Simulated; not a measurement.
# Pr2Ir4, PBE: a self-consistent calculation at fixed positions

Program: an electronic-structure code (development build), plane waves with its own PAW datasets. The cell is strained, with displaced atoms. It was generated, and needn't be a real material.

## Input

Lengths are in Å, energies in eV and positions fractional. Keys for the starting density, mixing and convergence are left out.

```yaml
crystal:
  lattice:
    - [-0.058319, 3.692371, 3.747547]
    - [3.744744, -0.057576, 3.746803]
    - [3.810858, 3.757742, -0.12369]
  atoms:
    - { symbol: Pr, position: [0.003699, 0.986894, 0.981051] }
    - { symbol: Pr, position: [0.234771, 0.236215, 0.278659] }
    - { symbol: Ir, position: [0.643238, 0.603242, 0.63711] }
    - { symbol: Ir, position: [0.112628, 0.632243, 0.635768] }
    - { symbol: Ir, position: [0.624785, 0.626449, 0.118494] }
    - { symbol: Ir, position: [0.593953, 0.072233, 0.672427] }
kpoints:
  mp_grid: { grid: [4, 4, 4], shift: [0.5, 0.5, 0.0] }
magnetization:
  spin_polarized: false
scf:
  occupations: { method: fermi_dirac }
  lower_state_search: "off"
hamiltonian:
  pseudopotentials: { kind: paw }
  xc: pbe
basis:
  ecutwfc: 420
```

## Result

- Free energy: -61613.3853 eV per cell, -10268.8975 eV per atom (its zero depends on the PAW datasets)
- Energy extrapolated to zero smearing: -61613.0556 eV per cell
- Valence electrons: 94
- k-points at the start of the run: 32
- Spin: not polarised

Electrons near each atom are the smooth valence density's integral over a sphere (radii in Å: Pr 1.40, Ir 1.40). The spheres may overlap, only waves up to 11 Å⁻¹ are summed, and the values aren't ionic charges.

| Atom | Electrons |
|---|---|
| Pr 1 | 10.63 |
| Pr 2 | 10.57 |
| Ir 3 | 16.24 |
| Ir 4 | 16.17 |
| Ir 5 | 16.20 |
| Ir 6 | 16.29 |

Long-wave Fourier components of the smooth valence density, as the integral over the cell of the density times exp(-iG·r), in electrons:

| h k l | d, Å | Re | Im |
|---|---|---|---|
| 0 0 1 | 4.473 | -6.76 | 15.3 |
| 0 1 0 | 4.372 | -7.47 | 13.4 |
| 1 0 0 | 4.371 | -9.01 | 9.61 |
| 1 1 1 | 4.284 | -7.33 | -10.8 |
| 1 1 0 | 3.806 | -6.17 | -2.58 |
| 0 1 1 | 3.805 | -1.53 | 2.31 |
| 1 0 1 | 3.752 | -4.12 | 1.62 |
| 1 0 -1 | 2.736 | 8.26 | 3.59 |
| 0 1 -1 | 2.716 | 10.7 | -1.70 |
| 1 1 2 | 2.674 | 8.85 | -0.47 |
| 1 -1 0 | 2.670 | 8.94 | -2.43 |
| 1 2 1 | 2.648 | 10.1 | -4.30 |
| 2 1 1 | 2.630 | 8.13 | 6.07 |
| 1 1 -1 | 2.334 | 17.1 | -8.69 |

This state isn't known to be the ground state. Spin polarisation was switched off, and a magnetic state may lie much lower.
